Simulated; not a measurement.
# As4Li4O12, PBE: a self-consistent calculation at fixed positions

Program: an electronic-structure code (development build), plane waves with its own PAW datasets. The cell is a slab in vacuum. It was generated, and needn't be a real material.

## Input

Lengths are in Å, energies in eV and positions fractional. Keys for the starting density, mixing and convergence are left out.

```yaml
crystal:
  lattice:
    - [5.040123, 0.0, 0.0]
    - [-2.657866, 4.940163, 0.0]
    - [0.0, 0.0, 21.57320781]
  atoms:
    - { symbol: As, position: [0.376796, 0.005371, 0.34259842] }
    - { symbol: As, position: [0.761888, 0.727025, 0.51522334] }
    - { symbol: As, position: [0.857705, 0.851979, 0.39789348] }
    - { symbol: As, position: [0.224517, 0.633877, 0.57678996] }
    - { symbol: Li, position: [0.522456, 0.227402, 0.47976017] }
    - { symbol: Li, position: [0.936958, 0.983544, 0.66497093] }
    - { symbol: Li, position: [0.150256, 0.475778, 0.430222] }
    - { symbol: Li, position: [0.537806, 0.215243, 0.61496001] }
    - { symbol: O, position: [0.586412, 0.789045, 0.33502907] }
    - { symbol: O, position: [0.009975, 0.520567, 0.50706991] }
    - { symbol: O, position: [0.597232, 0.625759, 0.45275924] }
    - { symbol: O, position: [0.997422, 0.3584, 0.62816424] }
    - { symbol: O, position: [0.071316, 0.682486, 0.38433087] }
    - { symbol: O, position: [0.46378, 0.480407, 0.55312117] }
    - { symbol: O, position: [0.622897, 0.094577, 0.40483376] }
    - { symbol: O, position: [0.046319, 0.852457, 0.5749287] }
    - { symbol: O, position: [0.040282, 0.012476, 0.47599647] }
    - { symbol: O, position: [0.457627, 0.805861, 0.64793742] }
    - { symbol: O, position: [0.121297, 0.148452, 0.3568366] }
    - { symbol: O, position: [0.570152, 0.989457, 0.53601369] }
kpoints:
  mp_grid: { grid: [4, 4, 1], shift: [0.0, 0.0, 0.0] }
magnetization:
  spin_polarized: false
scf:
  occupations: { method: fermi_dirac }
hamiltonian:
  pseudopotentials: { kind: paw }
  xc: pbe
basis:
  ecutwfc: 420
efield:
  axis: 3
  dipole_correction: true
```

## Result

- Free energy: -27043.3656 eV per cell, -1352.1683 eV per atom (its zero depends on the PAW datasets)
- Energy extrapolated to zero smearing: -27043.2134 eV per cell
- Valence electrons: 144
- k-points at the start of the run: 10
- Spin: not polarised

Electrons near each atom are the smooth valence density's integral over a sphere (radii in Å: As 1.40, Li 1.40, O 0.95). The spheres may overlap, only waves up to 11 Å⁻¹ are summed, and the values aren't ionic charges.

| Atom | Electrons |
|---|---|
| As 1 | 15.15 |
| As 2 | 17.28 |
| As 3 | 16.12 |
| As 4 | 15.88 |
| Li 5 | 3.52 |
| Li 6 | 2.57 |
| Li 7 | 3.97 |
| Li 8 | 2.81 |
| O 9 | 5.65 |
| O 10 | 5.77 |
| O 11 | 6.14 |
| O 12 | 5.61 |
| O 13 | 5.79 |
| O 14 | 5.89 |
| O 15 | 5.75 |
| O 16 | 5.81 |
| O 17 | 5.78 |
| O 18 | 5.52 |
| O 19 | 5.75 |
| O 20 | 5.54 |

Long-wave Fourier components of the smooth valence density, as the integral over the cell of the density times exp(-iG·r), in electrons:

| h k l | d, Å | Re | Im |
|---|---|---|---|
| 0 0 1 | 21.573 | -115 | -14.6 |
| 0 0 2 | 10.787 | 50.7 | 14.1 |
| 0 0 3 | 7.191 | 6.63 | 1.97 |
| 0 0 4 | 5.393 | -26.5 | -20.4 |
| 0 1 0 | 4.940 | 15.3 | 38.1 |
| 0 1 1 | 4.816 | -4.64 | -52.5 |
| 0 1 -1 | 4.816 | -8.09 | -12.2 |
| 1 -1 0 | 4.540 | 2.98 | 3.27 |
| 0 1 2 | 4.492 | -12.7 | 45.8 |
| 0 1 -2 | 4.492 | -11.2 | -7.68 |
| 1 -1 1 | 4.442 | -16.0 | -9.66 |
| 1 -1 -1 | 4.442 | 4.67 | 6.36 |
| 1 0 0 | 4.439 | 2.37 | 0.99 |
| 1 0 1 | 4.348 | -1.17 | -0.87 |

This state isn't known to be the ground state.
